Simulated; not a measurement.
# K2Zn2Sb2, PBEsol with spin-orbit coupling: a self-consistent calculation at fixed positions

Program: an electronic-structure code (development build), plane waves with its own PAW datasets. The cell is strained, with displaced atoms. It was generated, and needn't be a real material.

## Input

Lengths are in Å, energies in eV and positions fractional. Keys for the starting density, mixing and convergence are left out.

```yaml
crystal:
  lattice:
    - [4.650699, -0.075375, 0.006161]
    - [-2.390626, 4.045079, -0.015917]
    - [0.014249, -0.03428, 10.578568]
  atoms:
    - { symbol: K, position: [0.951495, 0.998903, 0.98919] }
    - { symbol: K, position: [0.996235, 0.015471, 0.507353] }
    - { symbol: Zn, position: [0.326354, 0.612063, 0.736297] }
    - { symbol: Zn, position: [0.64914, 0.316185, 0.23549] }
    - { symbol: Sb, position: [0.373468, 0.668655, 0.247482] }
    - { symbol: Sb, position: [0.655377, 0.291558, 0.752528] }
kpoints:
  mp_grid: { grid: [5, 5, 2], shift: [0.5, 0.0, 0.0] }
magnetization:
  noncollinear: true
  spin_orbit: true
scf:
  occupations: { method: fermi_dirac }
hamiltonian:
  pseudopotentials: { kind: paw_fr }
  xc: pbesol
basis:
  ecutwfc: 420
```

## Result

- Free energy: -22416.8455 eV per cell, -3736.1409 eV per atom (its zero depends on the PAW datasets)
- Energy extrapolated to zero smearing: -22416.8446 eV per cell
- Valence electrons: 72
- k-points at the start of the run: 26
- Spin: spinor wavefunctions, with every site's spin moment under 0.01 μB

Electrons near each atom are the smooth valence density's integral over a sphere (radii in Å: K 1.40, Zn 1.40, Sb 1.40). The spheres may overlap, only waves up to 11 Å⁻¹ are summed, and the values aren't ionic charges.

| Atom | Electrons |
|---|---|
| K 1 | 7.83 |
| K 2 | 7.81 |
| Zn 3 | 11.15 |
| Zn 4 | 11.15 |
| Sb 5 | 13.17 |
| Sb 6 | 13.18 |

Long-wave Fourier components of the smooth valence density, as the integral over the cell of the density times exp(-iG·r), in electrons:

| h k l | d, Å | Re | Im |
|---|---|---|---|
| 0 0 1 | 10.578 | 0.51 | 0.94 |
| 0 0 2 | 5.289 | -31.4 | -3.40 |
| 1 -1 0 | 4.079 | -5.11 | 5.93 |
| 0 1 0 | 4.006 | -6.98 | -4.16 |
| 1 0 0 | 3.965 | -11.7 | 2.49 |
| 1 -1 1 | 3.813 | 0.18 | -1.20 |
| 1 -1 -1 | 3.799 | -1.43 | 0.28 |
| 0 1 -1 | 3.754 | -4.66 | -0.48 |
| 0 1 1 | 3.738 | 4.96 | -0.92 |
| 1 0 -1 | 3.714 | -0.09 | -0.27 |
| 1 0 1 | 3.712 | -1.14 | 6.37 |
| 0 0 3 | 3.526 | -1.14 | 1.91 |
| 1 -1 2 | 3.239 | 25.9 | 0.53 |
| 1 -1 -2 | 3.221 | 24.9 | -1.88 |

This state isn't known to be the ground state.
